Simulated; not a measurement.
# Na3SC4F, PBEsol: a self-consistent calculation at fixed positions

Program: an electronic-structure code (development build), plane waves with its own PAW datasets. The cell is a known structure type with other elements put in, at an estimated volume. It was generated, and needn't be a real material.

## Input

Lengths are in Å, energies in eV and positions fractional. Keys for the starting density, mixing and convergence are left out.

```yaml
crystal:
  lattice:
    - [4.830258, 0.0, 0.0]
    - [-0.151726, 4.827876, 0.0]
    - [-0.151726, -0.15657, 4.825334]
  atoms:
    - { symbol: Na, position: [0.5, 0.5, 0.0] }
    - { symbol: Na, position: [0.0, 0.5, 0.5] }
    - { symbol: Na, position: [0.5, 0.0, 0.5] }
    - { symbol: S, position: [0.496, 0.496, 0.496] }
    - { symbol: C, position: [0.315, 0.315, 0.315] }
    - { symbol: C, position: [0.671, 0.671, 0.325] }
    - { symbol: C, position: [0.325, 0.671, 0.671] }
    - { symbol: C, position: [0.671, 0.325, 0.671] }
    - { symbol: F, position: [0.0, 0.0, 0.0] }
kpoints:
  mp_grid: { grid: [4, 4, 4], shift: [0.0, 0.0, 0.0] }
magnetization:
  spin_polarized: false
scf:
  occupations: { method: fermi_dirac }
  lower_state_search: "off"
hamiltonian:
  pseudopotentials: { kind: paw }
  xc: pbesol
basis:
  ecutwfc: 420
```

## Result

- Free energy: -7071.4001 eV per cell, -785.7111 eV per atom (its zero depends on the PAW datasets)
- Energy extrapolated to zero smearing: -7071.2873 eV per cell
- Valence electrons: 56
- k-points at the start of the run: 13
- Spin: not polarised

Electrons near each atom are the smooth valence density's integral over a sphere (radii in Å: Na 1.40, S 1.32, C 1.06, F 0.96). The spheres may overlap, only waves up to 11 Å⁻¹ are summed, and the values aren't ionic charges.

| Atom | Electrons |
|---|---|
| Na 1 | 9.59 |
| Na 2 | 9.59 |
| Na 3 | 9.59 |
| S 4 | 9.49 |
| C 5 | 4.18 |
| C 6 | 4.23 |
| C 7 | 4.23 |
| C 8 | 4.23 |
| F 9 | 6.49 |

Long-wave Fourier components of the smooth valence density, as its integral over the cell times exp(-iG·r), in electrons:

| h k l | d, Å | Re | Im |
|---|---|---|---|
| 0 0 1 | 4.825 | -11.4 | -0.25 |
| 0 1 0 | 4.825 | -11.4 | -0.25 |
| 1 0 0 | 4.825 | -11.4 | -0.25 |
| 0 1 -1 | 3.469 | 4.42 | 0.00 |
| 1 0 -1 | 3.469 | 4.42 | 0.00 |
| 1 -1 0 | 3.469 | 4.42 | 0.00 |
| 0 1 1 | 3.358 | 4.06 | 0.01 |
| 1 0 1 | 3.358 | 4.06 | 0.01 |
| 1 1 0 | 3.358 | 4.06 | 0.01 |
| 1 1 -1 | 2.817 | 21.6 | -6.38 |
| 1 -1 1 | 2.817 | 21.6 | -6.38 |
| 1 -1 -1 | 2.817 | 21.6 | 6.38 |
| 1 1 1 | 2.700 | 20.8 | 6.13 |
| 0 0 2 | 2.413 | 20.2 | -0.16 |

This state isn't known to be the ground state.
